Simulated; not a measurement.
# H, PBE: a self-consistent calculation at fixed positions

Program: an electronic-structure code (development build), plane waves with its own PAW datasets. The cell is a known structure type with other elements put in, then strained and with its atoms displaced. It was generated, and needn't be a real material.

## Input

Lengths are in Å, energies in eV and positions fractional. Keys for the starting density, mixing and convergence are left out.

```yaml
crystal:
  lattice:
    - [-1.228924, 1.231501, 1.208451]
    - [1.241184, -1.23687, 1.226081]
    - [1.204058, 1.212005, -1.21382]
  atoms:
    - { symbol: H, position: [0.005984, 0.017276, 0.010412] }
kpoints:
  mp_grid: { grid: [10, 10, 10], shift: [0.5, 0.5, 0.0] }
magnetization:
  spin_polarized: false
scf:
  occupations: { method: fermi_dirac }
  lower_state_search: "off"
hamiltonian:
  pseudopotentials: { kind: paw }
  xc: pbe
basis:
  ecutwfc: 420
```

## Result

- Free energy: -14.0856 eV per cell, -14.0856 eV per atom (its zero depends on the PAW datasets)
- Energy extrapolated to zero smearing: -14.0818 eV per cell
- Valence electrons: 1
- k-points at the start of the run: 500
- Spin: not polarised

Electrons near each atom are the smooth valence density's integral over a sphere (radii in Å: H 0.66). The spheres may overlap, only waves up to 11 Å⁻¹ are summed, and the values aren't ionic charges.

| Atom | Electrons |
|---|---|
| H 1 | 0.40 |

Long-wave Fourier components of the smooth valence density, as its integral over the cell times exp(-iG·r), in electrons:

| h k l | d, Å | Re | Im |
|---|---|---|---|
| 1 -1 0 | 1.746 | 0.21 | 0.02 |
| 0 1 0 | 1.734 | 0.21 | -0.02 |
| 0 1 -1 | 1.728 | 0.21 | -0.01 |
| 1 0 0 | 1.721 | 0.21 | -0.01 |
| 1 0 -1 | 1.716 | 0.21 | 0.01 |
| 0 0 1 | 1.711 | 0.20 | -0.01 |
| 1 -1 -1 | 1.222 | 0.09 | 0.01 |
| 1 -1 1 | 1.222 | 0.09 | 0.00 |
| 1 1 -1 | 1.217 | 0.09 | -0.01 |
| 1 -2 0 | 1.008 | 0.06 | 0.01 |
| 1 -2 1 | 1.007 | 0.06 | 0.01 |
| 0 2 -1 | 1.003 | 0.05 | -0.01 |
| 2 -1 0 | 1.001 | 0.05 | 0.00 |
| 2 -1 -1 | 1.000 | 0.05 | 0.01 |

This state isn't known to be the ground state.
